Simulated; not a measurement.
# Ga, r2SCAN: a self-consistent calculation at fixed positions

Program: an electronic-structure code (development build), plane waves with its own PAW datasets. The system is an isolated atom, molecule or cluster in a periodic box.

## Input

Lengths are in Å, energies in eV and positions fractional. Keys for the starting density, mixing and convergence are left out.

```yaml
crystal:
  lattice:
    - [11.495214, 0.0, 0.0]
    - [0.0, 11.221059, 0.0]
    - [0.0, 0.0, 8.48802]
  atoms:
    - { symbol: Ga, position: [0.9218, 0.870422, 0.2135] }
kpoints:
  mp_grid: { grid: [1, 1, 1], shift: [0.0, 0.0, 0.0] }
magnetization:
  spin_polarized: false
scf:
  occupations: { method: fermi_dirac }
  lower_state_search: "off"
hamiltonian:
  pseudopotentials: { kind: paw }
  xc: r2scan
basis:
  ecutwfc: 500
```

## Result

- Free energy: -3787.1360 eV per cell, -3787.1360 eV per atom (its zero depends on the PAW datasets)
- Energy extrapolated to zero smearing: -3787.0044 eV per cell
- Valence electrons: 13
- k-points at the start of the run: 1
- Spin: not polarised

Electrons near each atom are the smooth valence density's integral over a sphere (radii in Å: Ga 1.40). The spheres may overlap, only waves up to 11 Å⁻¹ are summed, and the values aren't ionic charges.

| Atom | Electrons |
|---|---|
| Ga 1 | 11.48 |

Long-wave Fourier components of the smooth valence density, as its integral over the cell times exp(-iG·r), in electrons:

| h k l | d, Å | Re | Im |
|---|---|---|---|
| 1 0 0 | 11.495 | 11.0 | 5.91 |
| 0 1 0 | 11.221 | 8.59 | 9.09 |
| 0 0 1 | 8.488 | 2.79 | -11.9 |
| 1 1 0 | 8.030 | 3.17 | 11.7 |
| 1 -1 0 | 8.030 | 11.5 | -3.83 |
| 1 0 1 | 6.828 | 7.82 | -8.91 |
| 1 0 -1 | 6.828 | -3.07 | 11.5 |
| 0 1 1 | 6.769 | 10.2 | -5.96 |
| 0 1 -1 | 6.769 | -6.53 | 9.87 |
| 1 1 1 | 5.833 | 11.5 | -0.41 |
| 1 1 -1 | 5.833 | -10.1 | 5.45 |
| 1 -1 1 | 5.833 | -1.07 | -11.4 |
| 1 -1 -1 | 5.833 | 6.02 | 9.77 |
| 2 0 0 | 5.748 | 6.31 | 9.47 |

This state isn't known to be the ground state.
